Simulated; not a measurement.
# Sm2O2Cl2, PBE: a self-consistent calculation at fixed positions

Program: an electronic-structure code (development build), plane waves with its own PAW datasets. The cell is disordered. It was generated, and needn't be a real material.

## Input

Lengths are in Å, energies in eV and positions fractional. Keys for the starting density, mixing and convergence are left out.

```yaml
crystal:
  lattice:
    - [4.455849, -1.198196, 0.238876]
    - [0.106953, 5.23469, 0.730285]
    - [-1.435583, 0.203235, 4.513184]
  atoms:
    - { symbol: Sm, position: [0.990945, 0.094613, 0.573596] }
    - { symbol: Sm, position: [0.798087, 0.621897, 0.114873] }
    - { symbol: O, position: [0.002555, 0.562372, 0.676431] }
    - { symbol: O, position: [0.286849, 0.763447, 0.913993] }
    - { symbol: Cl, position: [0.572818, 0.109455, 0.958965] }
    - { symbol: Cl, position: [0.41183, 0.570983, 0.505967] }
kpoints:
  mp_grid: { grid: [4, 4, 4], shift: [0.0, 0.5, 0.0] }
magnetization:
  spin_polarized: false
scf:
  occupations: { method: fermi_dirac }
  lower_state_search: "off"
hamiltonian:
  pseudopotentials: { kind: paw }
  xc: pbe
basis:
  ecutwfc: 420
```

## Result

- Free energy: -19776.0549 eV per cell, -3296.0091 eV per atom (its zero depends on the PAW datasets)
- Energy extrapolated to zero smearing: -19775.3114 eV per cell
- Valence electrons: 58
- k-points at the start of the run: 32
- Spin: not polarised

Electrons near each atom are the smooth valence density's integral over a sphere (radii in Å: Sm 1.40, O 0.95, Cl 1.28). The spheres may overlap, only waves up to 11 Å⁻¹ are summed, and the values aren't ionic charges.

| Atom | Electrons |
|---|---|
| Sm 1 | 13.73 |
| Sm 2 | 13.75 |
| O 3 | 5.53 |
| O 4 | 5.54 |
| Cl 5 | 6.37 |
| Cl 6 | 6.33 |

Long-wave Fourier components of the smooth valence density, as its integral over the cell times exp(-iG·r), in electrons:

| h k l | d, Å | Re | Im |
|---|---|---|---|
| 0 1 0 | 5.110 | -4.17 | 8.14 |
| 0 0 1 | 4.554 | 0.26 | 6.47 |
| 1 0 0 | 4.382 | 10.2 | 6.11 |
| 1 -1 0 | 3.706 | 1.49 | -1.35 |
| 0 1 1 | 3.615 | 0.32 | 14.7 |
| 1 0 -1 | 3.585 | -18.2 | 1.57 |
| 1 -1 -1 | 3.360 | -4.80 | -7.98 |
| 0 1 -1 | 3.219 | -6.51 | 3.72 |
| 1 1 0 | 3.043 | 2.19 | -4.81 |
| 1 0 1 | 2.854 | -1.51 | 9.69 |
| 1 1 -1 | 2.638 | -7.86 | -4.55 |
| 0 2 0 | 2.555 | 4.11 | -20.9 |
| 1 -1 1 | 2.552 | -13.6 | -16.0 |
| 1 1 1 | 2.435 | -10.4 | 6.13 |

This state isn't known to be the ground state.
